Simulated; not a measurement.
# Lu2I2O2, RPBE with spin-orbit coupling: a self-consistent calculation at fixed positions

Program: an electronic-structure code (development build), plane waves with its own PAW datasets. The cell is strained, with displaced atoms. It was generated, and needn't be a real material.

## Input

Lengths are in Å, energies in eV and positions fractional. Keys for the starting density, mixing and convergence are left out.

```yaml
crystal:
  lattice:
    - [3.91467, -0.011592, 0.023183]
    - [-0.011592, 3.779317, 0.046684]
    - [0.05521, 0.111178, 9.43944]
  atoms:
    - { symbol: Lu, position: [0.770068, 0.757706, 0.388558] }
    - { symbol: Lu, position: [0.245095, 0.238002, 0.616336] }
    - { symbol: I, position: [0.290459, 0.261966, 0.181732] }
    - { symbol: I, position: [0.768602, 0.741438, 0.807501] }
    - { symbol: O, position: [0.738444, 0.24401, 0.507099] }
    - { symbol: O, position: [0.248979, 0.802224, 0.503957] }
kpoints:
  mp_grid: { grid: [5, 5, 2], shift: [0.5, 0.0, 0.0] }
magnetization:
  noncollinear: true
  spin_orbit: true
scf:
  occupations: { method: cold, width: 0.1639 }
hamiltonian:
  pseudopotentials: { kind: paw_fr }
  xc: rpbe
basis:
  ecutwfc: 420
```

## Result

- Free energy: -45722.1210 eV per cell, -7620.3535 eV per atom (its zero depends on the PAW datasets)
- Energy extrapolated to zero smearing: -45722.1210 eV per cell
- Valence electrons: 96
- k-points at the start of the run: 26
- Spin: spinor wavefunctions, with every site's spin moment under 0.01 μB

Electrons near each atom are the smooth valence density's integral over a sphere (radii in Å: Lu 1.40, I 1.40, O 0.95). The spheres may overlap, only waves up to 11 Å⁻¹ are summed, and the values aren't ionic charges.

| Atom | Electrons |
|---|---|
| Lu 1 | 22.97 |
| Lu 2 | 23.17 |
| I 3 | 15.15 |
| I 4 | 15.19 |
| O 5 | 5.80 |
| O 6 | 5.82 |

Long-wave Fourier components of the smooth valence density, as its integral over the cell times exp(-iG·r), in electrons:

| h k l | d, Å | Re | Im |
|---|---|---|---|
| 0 0 1 | 9.437 | -35.2 | 1.39 |
| 0 0 2 | 4.718 | -2.23 | -2.25 |
| 1 0 0 | 3.914 | 1.06 | 0.14 |
| 0 1 0 | 3.779 | 2.68 | -0.24 |
| 1 0 1 | 3.631 | 0.62 | 2.01 |
| 1 0 -1 | 3.601 | -5.97 | -3.67 |
| 0 1 1 | 3.537 | -0.86 | -0.22 |
| 0 1 -1 | 3.479 | -7.41 | -1.41 |
| 0 0 3 | 3.146 | -9.48 | -1.86 |
| 1 0 2 | 3.030 | -47.2 | 4.22 |
| 1 0 -2 | 2.995 | 48.7 | -4.44 |
| 0 1 2 | 2.985 | -45.5 | -0.47 |
| 0 1 -2 | 2.915 | 50.4 | 0.18 |
| 1 -1 0 | 2.727 | 42.3 | -6.76 |

This state isn't known to be the ground state.
